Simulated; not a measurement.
# Cr8Tl6, r2SCAN: a self-consistent calculation at fixed positions

Program: an electronic-structure code (development build), plane waves with its own PAW datasets. The cell is a known structure type with other elements put in, at an estimated volume. It was generated, and needn't be a real material.

## Input

Lengths are in Å, energies in eV and positions fractional. Keys for the starting density, mixing and convergence are left out.

```yaml
crystal:
  lattice:
    - [0.0, 3.85314, 0.0]
    - [7.162359, -1.92657, 0.0]
    - [2.136698, 0.0, -9.890963]
  atoms:
    - { symbol: Cr, position: [0.662, 0.324, 0.556] }
    - { symbol: Tl, position: [0.8225, 0.645, 0.653] }
    - { symbol: Cr, position: [0.437, 0.874, 0.7175] }
    - { symbol: Tl, position: [0.3675, 0.735, 0.982] }
    - { symbol: Cr, position: [0.0045, 0.009, 0.5005] }
    - { symbol: Cr, position: [0.5695, 0.139, 0.286] }
    - { symbol: Tl, position: [0.645, 0.29, 0.014] }
    - { symbol: Cr, position: [0.356, 0.712, 0.448] }
    - { symbol: Tl, position: [0.937, 0.874, 0.2755] }
    - { symbol: Tl, position: [0.19, 0.38, 0.353] }
    - { symbol: Tl, position: [0.066, 0.132, 0.7375] }
    - { symbol: Cr, position: [0.0, 0.0, 0.0] }
    - { symbol: Cr, position: [0.226, 0.452, 0.827] }
    - { symbol: Cr, position: [0.786, 0.572, 0.16] }
kpoints:
  mp_grid: { grid: [5, 3, 2], shift: [0.5, 0.0, 0.0] }
magnetization:
  spin_polarized: false
scf:
  occupations: { method: fermi_dirac, width: 0.0786 }
  lower_state_search: "off"
hamiltonian:
  pseudopotentials: { kind: paw }
  xc: r2scan
basis:
  ecutwfc: 500
```

## Result

- Free energy: -95791.0729 eV per cell, -6842.2195 eV per atom (its zero depends on the PAW datasets)
- Energy extrapolated to zero smearing: -95790.8015 eV per cell
- Valence electrons: 190
- k-points at the start of the run: 16
- Spin: not polarised

Electrons near each atom are the smooth valence density's integral over a sphere (radii in Å: Cr 1.40, Tl 1.40). The spheres may overlap, only waves up to 11 Å⁻¹ are summed, and the values aren't ionic charges.

| Atom | Electrons |
|---|---|
| Cr 1 | 13.00 |
| Tl 2 | 11.63 |
| Cr 3 | 13.19 |
| Tl 4 | 11.55 |
| Cr 5 | 13.15 |
| Cr 6 | 13.10 |
| Tl 7 | 11.48 |
| Cr 8 | 13.07 |
| Tl 9 | 11.64 |
| Tl 10 | 11.56 |
| Tl 11 | 11.63 |
| Cr 12 | 13.08 |
| Cr 13 | 13.09 |
| Cr 14 | 13.07 |

Long-wave Fourier components of the smooth valence density, as its integral over the cell times exp(-iG·r), in electrons:

| h k l | d, Å | Re | Im |
|---|---|---|---|
| 0 0 1 | 9.891 | -10.6 | 1.66 |
| 0 1 0 | 7.001 | 6.88 | 2.59 |
| 0 1 1 | 6.385 | -5.96 | -0.02 |
| 0 1 -1 | 5.218 | -2.10 | 0.94 |
| 0 0 2 | 4.946 | 2.87 | 1.30 |
| 0 1 2 | 4.513 | 8.87 | 2.52 |
| 1 0 0 | 3.715 | 5.09 | 0.63 |
| 1 -1 0 | 3.715 | 5.09 | -0.63 |
| 0 1 -2 | 3.689 | -4.75 | -1.48 |
| 1 0 1 | 3.544 | 16.8 | 0.56 |
| 1 -1 -1 | 3.544 | 16.8 | -0.56 |
| 0 2 1 | 3.544 | 1.31 | -0.53 |
| 0 2 0 | 3.500 | 0.67 | 2.94 |
| 1 0 -1 | 3.415 | -14.0 | 0.96 |

This state isn't known to be the ground state.
